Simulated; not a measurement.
# O6V4, a composed functional: a self-consistent calculation at fixed positions

Program: an electronic-structure code (development build), plane waves with its own PAW datasets. The cell matches entry 1532124 of the Crystallography Open Database, at 1.016 times its volume per atom.

## Input

Lengths are in Å, energies in eV and positions fractional. Keys for the starting density, mixing and convergence are left out.

```yaml
crystal:
  lattice:
    - [4.968804, 0.0, 0.0]
    - [-2.484402, 1.434372, 4.69699]
    - [2.484402, -4.303117, 0.0]
  atoms:
    - { symbol: O, position: [0.5698, 0.75, 0.25] }
    - { symbol: O, position: [0.25, 0.75, 0.9302] }
    - { symbol: O, position: [0.9302, 0.75, 0.5698] }
    - { symbol: O, position: [0.4302, 0.25, 0.75] }
    - { symbol: O, position: [0.75, 0.25, 0.0698] }
    - { symbol: O, position: [0.0698, 0.25, 0.4302] }
    - { symbol: V, position: [0.3467, 0.0401, 0.3467] }
    - { symbol: V, position: [0.1533, 0.4599, 0.1533] }
    - { symbol: V, position: [0.6533, 0.9599, 0.6533] }
    - { symbol: V, position: [0.8467, 0.5401, 0.8467] }
kpoints:
  mp_grid: { grid: [5, 4, 5], shift: [0.5, 0.0, 0.5] }
magnetization:
  spin_polarized: false
scf:
  occupations: { method: fermi_dirac }
  lower_state_search: "off"
hamiltonian:
  pseudopotentials: { kind: paw }
  xc: { exchange: r2scan, correlation: pbesol }
basis:
  ecutwfc: 500
```

## Result

- Free energy: -15111.3835 eV per cell, -1511.1384 eV per atom (its zero depends on the PAW datasets)
- Energy extrapolated to zero smearing: -15111.1940 eV per cell
- Valence electrons: 88
- k-points at the start of the run: 33
- Spin: not polarised

Electrons near each atom are the smooth valence density's integral over a sphere (radii in Å: O 0.95, V 1.40). The spheres may overlap, only waves up to 11 Å⁻¹ are summed, and the values aren't ionic charges.

| Atom | Electrons |
|---|---|
| O 1 | 5.81 |
| O 2 | 5.81 |
| O 3 | 5.81 |
| O 4 | 5.81 |
| O 5 | 5.81 |
| O 6 | 5.81 |
| V 7 | 12.82 |
| V 8 | 12.82 |
| V 9 | 12.82 |
| V 10 | 12.82 |

Long-wave Fourier components of the smooth valence density, as its integral over the cell times exp(-iG·r), in electrons:

| h k l | d, Å | Re | Im |
|---|---|---|---|
| 0 1 -1 | 3.672 | -14.5 | 0.00 |
| 1 0 1 | 3.672 | -14.5 | 0.00 |
| 1 -1 0 | 3.672 | -14.5 | 0.00 |
| 0 1 1 | 2.726 | -21.9 | 0.00 |
| 1 -2 1 | 2.726 | -21.9 | 0.00 |
| 1 1 0 | 2.726 | -21.9 | 0.00 |
| 1 0 -1 | 2.484 | 16.9 | 0.00 |
| 1 -1 2 | 2.484 | 16.9 | 0.00 |
| 2 -1 1 | 2.484 | 16.9 | 0.00 |
| 0 2 0 | 2.349 | 1.53 | 0.00 |
| 1 0 2 | 2.196 | 17.7 | 0.00 |
| 1 1 -1 | 2.196 | 17.7 | 0.00 |
| 1 -2 2 | 2.196 | -17.7 | 0.00 |
| 1 -1 -1 | 2.196 | -17.7 | 0.00 |

This state isn't known to be the ground state.
